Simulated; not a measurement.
# Eu2Cl2O4H4, a composed functional: a self-consistent calculation at fixed positions

Program: an electronic-structure code (development build), plane waves with its own PAW datasets. The cell is a slab in vacuum. It was generated, and needn't be a real material.

## Input

Lengths are in Å, energies in eV and positions fractional. Keys for the starting density, mixing and convergence are left out.

```yaml
crystal:
  lattice:
    - [6.179303, 0.0, 0.0]
    - [-2.531932, -6.254571, 0.0]
    - [0.0, 0.0, 18.99018537]
  atoms:
    - { symbol: Eu, position: [0.317811, 0.137753, 0.55150604] }
    - { symbol: Eu, position: [0.699564, 0.876643, 0.45123841] }
    - { symbol: Cl, position: [0.246262, 0.446465, 0.44811349] }
    - { symbol: Cl, position: [0.756652, 0.5706, 0.55240037] }
    - { symbol: O, position: [0.099068, 0.916687, 0.45223365] }
    - { symbol: O, position: [0.907305, 0.089697, 0.54900982] }
    - { symbol: O, position: [0.570757, 0.166784, 0.44759963] }
    - { symbol: O, position: [0.44333, 0.850183, 0.55192595] }
    - { symbol: H, position: [0.072922, 0.775314, 0.44985459] }
    - { symbol: H, position: [0.944381, 0.245357, 0.54767471] }
    - { symbol: H, position: [0.676717, 0.299574, 0.44989982] }
    - { symbol: H, position: [0.32477, 0.699973, 0.54863632] }
kpoints:
  mp_grid: { grid: [3, 3, 1], shift: [0.5, 0.5, 0.0] }
magnetization:
  spin_polarized: false
scf:
  occupations: { method: fermi_dirac }
  lower_state_search: "off"
hamiltonian:
  pseudopotentials: { kind: paw }
  xc:
    exchange: { pbe: { weight: 1.0, kappa: 0.745, mu: 0.1955 } }
    correlation: lyp
efield:
  axis: 3
  dipole_correction: true
basis:
  ecutwfc: 420
```

## Result

- Free energy: -21933.4589 eV per cell, -1827.7882 eV per atom (its zero depends on the PAW datasets)
- Energy extrapolated to zero smearing: -21932.9104 eV per cell
- Valence electrons: 76
- k-points at the start of the run: 5
- Spin: not polarised

Electrons near each atom are the smooth valence density's integral over a sphere (radii in Å: Eu 1.40, Cl 1.28, O 0.95, H 0.66). The spheres may overlap, only waves up to 11 Å⁻¹ are summed, and the values aren't ionic charges.

| Atom | Electrons |
|---|---|
| Eu 1 | 14.56 |
| Eu 2 | 14.58 |
| Cl 3 | 6.16 |
| Cl 4 | 6.17 |
| O 5 | 5.85 |
| O 6 | 5.76 |
| O 7 | 5.86 |
| O 8 | 5.75 |
| H 9 | 1.23 |
| H 10 | 1.01 |
| H 11 | 1.28 |
| H 12 | 0.96 |

Long-wave Fourier components of the smooth valence density, as its integral over the cell times exp(-iG·r), in electrons:

| h k l | d, Å | Re | Im |
|---|---|---|---|
| 0 0 1 | 18.990 | -71.2 | 0.29 |
| 0 0 2 | 9.495 | 57.9 | -0.47 |
| 0 0 3 | 6.330 | -39.0 | 0.47 |
| 0 1 0 | 6.255 | 23.9 | -0.82 |
| 0 1 1 | 5.941 | -19.3 | 0.78 |
| 0 1 -1 | 5.941 | -25.9 | 0.66 |
| 1 0 0 | 5.728 | -9.98 | 0.75 |
| 1 0 1 | 5.484 | 12.8 | -1.18 |
| 1 0 -1 | 5.484 | 5.82 | -0.32 |
| 1 -1 0 | 5.338 | 9.41 | -0.03 |
| 0 1 2 | 5.223 | 12.8 | -0.51 |
| 0 1 -2 | 5.223 | 25.1 | -0.35 |
| 1 -1 1 | 5.139 | -4.06 | 0.17 |
| 1 -1 -1 | 5.139 | -13.6 | -0.24 |

This state isn't known to be the ground state.
